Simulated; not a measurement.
# ZnCuF3, B3LYP: a self-consistent calculation at fixed positions

Program: an electronic-structure code (development build), plane waves with its own PAW datasets. The cell is a known structure type with other elements put in, then strained and with its atoms displaced. It was generated, and needn't be a real material.

## Input

Lengths are in Å, energies in eV and positions fractional. Keys for the starting density, mixing and convergence are left out.

```yaml
crystal:
  lattice:
    - [3.683493, 0.061525, 0.043583]
    - [0.061525, 3.559495, -0.036771]
    - [0.043583, -0.036771, 3.713533]
  atoms:
    - { symbol: Zn, position: [0.452961, 0.530993, 0.480143] }
    - { symbol: Cu, position: [0.990754, 0.994132, 0.018574], spin: 1.0 }
    - { symbol: F, position: [0.481902, 0.48083, 0.056013] }
    - { symbol: F, position: [0.015381, 0.448071, 0.497917] }
    - { symbol: F, position: [0.503007, 0.977188, 0.598367] }
kpoints:
  mp_grid: { grid: [3, 3, 3], shift: [0, 0, 0] }
magnetization:
  spin_polarized: true
scf:
  occupations: { method: fermi_dirac }
hamiltonian:
  pseudopotentials: { kind: paw }
  xc: b3lyp
basis:
  ecutwfc: 420
```

## Result

The hybrid ran on the mesh above. Its free energy and density were then corrected to a 5×5×5 mesh, by adding the change that a BLYP run showed between the two meshes.

- Free energy: -12388.5041 eV per cell, -2477.7008 eV per atom (its zero depends on the PAW datasets)
- Valence electrons: 52
- k-points at the start of the run: 14
- Spin: collinear, with every site's spin moment under 0.01 μB

Electrons near each atom are the smooth valence density's integral over a sphere (radii in Å: Zn 1.40, Cu 1.40, F 0.96). The spheres may overlap, only waves up to 11 Å⁻¹ are summed, and the values aren't ionic charges.

| Atom | Electrons |
|---|---|
| Zn 1 | 14.85 |
| Cu 2 | 17.97 |
| F 3 | 6.96 |
| F 4 | 6.91 |
| F 5 | 6.91 |

Long-wave Fourier components of the smooth valence density, as its integral over the cell times exp(-iG·r), in electrons:

| h k l | d, Å | Re | Im |
|---|---|---|---|
| 0 0 1 | 3.712 | 1.22 | -1.64 |
| 1 0 0 | 3.681 | 0.89 | -2.91 |
| 0 1 0 | 3.557 | 0.99 | 0.56 |
| 1 0 1 | 2.646 | 15.0 | 0.99 |
| 1 1 0 | 2.603 | 16.4 | 1.47 |
| 0 1 -1 | 2.596 | 17.6 | -4.61 |
| 1 0 -1 | 2.583 | 15.8 | 4.83 |
| 0 1 1 | 2.542 | 16.6 | 3.48 |
| 1 -1 0 | 2.515 | 15.8 | 6.71 |
| 1 1 1 | 2.133 | 17.8 | -3.32 |
| 1 1 -1 | 2.130 | 16.0 | 8.96 |
| 1 -1 1 | 2.113 | 17.5 | -11.3 |
| 1 -1 -1 | 2.053 | 16.9 | 0.72 |
| 0 0 2 | 1.856 | 24.4 | -6.81 |

This state isn't known to be the ground state.
